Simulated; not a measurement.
# Ba2Te, PBE: a self-consistent calculation at fixed positions

Program: an electronic-structure code (development build), plane waves with its own PAW datasets. The cell is a known structure type with other elements put in, then strained and with its atoms displaced. It was generated, and needn't be a real material.

## Input

Lengths are in Å, energies in eV and positions fractional. Keys for the starting density, mixing and convergence are left out.

```yaml
crystal:
  lattice:
    - [0.137119, 4.054669, 3.894873]
    - [3.989194, 0.072339, 3.959653]
    - [4.061997, 4.192252, -0.000464]
  atoms:
    - { symbol: Ba, position: [0.297009, 0.242977, 0.247988] }
    - { symbol: Ba, position: [0.615302, 0.790812, 0.789436] }
    - { symbol: Te, position: [0.955551, 0.067746, 0.983557] }
kpoints:
  mp_grid: { grid: [4, 4, 4], shift: [0.0, 0.5, 0.5] }
magnetization:
  spin_polarized: false
scf:
  occupations: { method: fermi_dirac, width: 0.1016 }
  lower_state_search: "off"
hamiltonian:
  pseudopotentials: { kind: paw }
  xc: pbe
basis:
  ecutwfc: 420
```

## Result

- Free energy: -18880.8419 eV per cell, -6293.6140 eV per atom (its zero depends on the PAW datasets)
- Energy extrapolated to zero smearing: -18880.8067 eV per cell
- Valence electrons: 36
- k-points at the start of the run: 32
- Spin: not polarised

Electrons near each atom are the smooth valence density's integral over a sphere (radii in Å: Ba 1.40, Te 1.40). The spheres may overlap, only waves up to 11 Å⁻¹ are summed, and the values aren't ionic charges.

| Atom | Electrons |
|---|---|
| Ba 1 | 7.46 |
| Ba 2 | 7.46 |
| Te 3 | 14.31 |

Long-wave Fourier components of the smooth valence density, as its integral over the cell times exp(-iG·r), in electrons:

| h k l | d, Å | Re | Im |
|---|---|---|---|
| 1 1 1 | 4.684 | 16.0 | -0.37 |
| 0 0 1 | 4.682 | 14.1 | 1.13 |
| 0 1 0 | 4.576 | 13.1 | -5.35 |
| 1 0 0 | 4.476 | 5.70 | 1.66 |
| 1 0 1 | 4.083 | 1.62 | 2.96 |
| 0 1 1 | 3.953 | 1.55 | -1.53 |
| 1 1 0 | 3.927 | 2.45 | -3.26 |
| 1 1 2 | 2.917 | 15.7 | 0.14 |
| 0 1 -1 | 2.854 | 14.1 | -4.50 |
| 1 2 1 | 2.810 | 14.0 | -4.36 |
| 2 1 1 | 2.807 | 12.3 | 3.35 |
| 1 -1 0 | 2.768 | 10.7 | 7.22 |
| 1 0 -1 | 2.762 | 12.6 | 3.25 |
| 1 0 2 | 2.490 | 8.22 | 3.71 |

This state isn't known to be the ground state.
